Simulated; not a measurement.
# Rb2MnIn2O6, PBE: a self-consistent calculation at fixed positions

Program: an electronic-structure code (development build), plane waves with its own PAW datasets. The cell is a known structure type with other elements put in, then strained and with its atoms displaced. It was generated, and needn't be a real material.

## Input

Lengths are in Å, energies in eV and positions fractional. Keys for the starting density, mixing and convergence are left out.

```yaml
crystal:
  lattice:
    - [2.948567, 5.085907, -0.017403]
    - [-2.943234, 5.082828, -0.027929]
    - [0.009887, -3.418581, 6.611527]
  atoms:
    - { symbol: Rb, position: [0.1895, 0.192771, 0.579531] }
    - { symbol: Rb, position: [0.806198, 0.810465, 0.419897] }
    - { symbol: Mn, position: [0.999409, 0.986997, 0.998348] }
    - { symbol: In, position: [0.62368, 0.618894, 0.882172] }
    - { symbol: In, position: [0.369394, 0.369312, 0.116957] }
    - { symbol: O, position: [0.745584, 0.278771, 0.776607] }
    - { symbol: O, position: [0.754719, 0.747349, 0.768824] }
    - { symbol: O, position: [0.277671, 0.749675, 0.773239] }
    - { symbol: O, position: [0.253367, 0.727374, 0.231855] }
    - { symbol: O, position: [0.73197, 0.253294, 0.225533] }
    - { symbol: O, position: [0.258661, 0.246952, 0.232642] }
kpoints:
  mp_grid: { grid: [4, 4, 3], shift: [0.0, 0.0, 0.0] }
magnetization:
  spin_polarized: false
scf:
  occupations: { method: fermi_dirac }
  lower_state_search: "off"
hamiltonian:
  pseudopotentials: { kind: paw }
  xc: pbe
basis:
  ecutwfc: 420
```

## Result

- Free energy: -25021.6846 eV per cell, -2274.6986 eV per atom (its zero depends on the PAW datasets)
- Energy extrapolated to zero smearing: -25021.4932 eV per cell
- Valence electrons: 95
- k-points at the start of the run: 26
- Spin: not polarised

Electrons near each atom are the smooth valence density's integral over a sphere (radii in Å: Rb 1.40, Mn 1.40, In 1.40, O 0.95). The spheres may overlap, only waves up to 11 Å⁻¹ are summed, and the values aren't ionic charges.

| Atom | Electrons |
|---|---|
| Rb 1 | 7.46 |
| Rb 2 | 7.46 |
| Mn 3 | 13.75 |
| In 4 | 13.23 |
| In 5 | 13.00 |
| O 6 | 5.74 |
| O 7 | 5.60 |
| O 8 | 5.70 |
| O 9 | 5.65 |
| O 10 | 5.64 |
| O 11 | 5.68 |

Long-wave Fourier components of the smooth valence density, as its integral over the cell times exp(-iG·r), in electrons:

| h k l | d, Å | Re | Im |
|---|---|---|---|
| 0 0 1 | 6.596 | 21.8 | 0.11 |
| 1 0 0 | 4.937 | 1.23 | -0.16 |
| 1 1 -1 | 4.935 | 1.98 | 0.17 |
| 0 1 0 | 4.926 | 1.12 | 0.47 |
| 0 1 -1 | 4.544 | 12.6 | 0.97 |
| 1 0 -1 | 4.536 | 12.9 | 0.08 |
| 1 1 0 | 4.506 | 13.6 | 0.67 |
| 1 1 -2 | 3.561 | -14.1 | -0.22 |
| 1 0 1 | 3.549 | -14.7 | 0.21 |
| 0 1 1 | 3.536 | -14.7 | -0.17 |
| 0 0 2 | 3.298 | -10.4 | 0.75 |
| 0 1 -2 | 3.137 | 32.8 | 0.82 |
| 1 0 -2 | 3.129 | 32.7 | 0.23 |
| 1 1 1 | 3.110 | 33.3 | 1.54 |

This state isn't known to be the ground state.
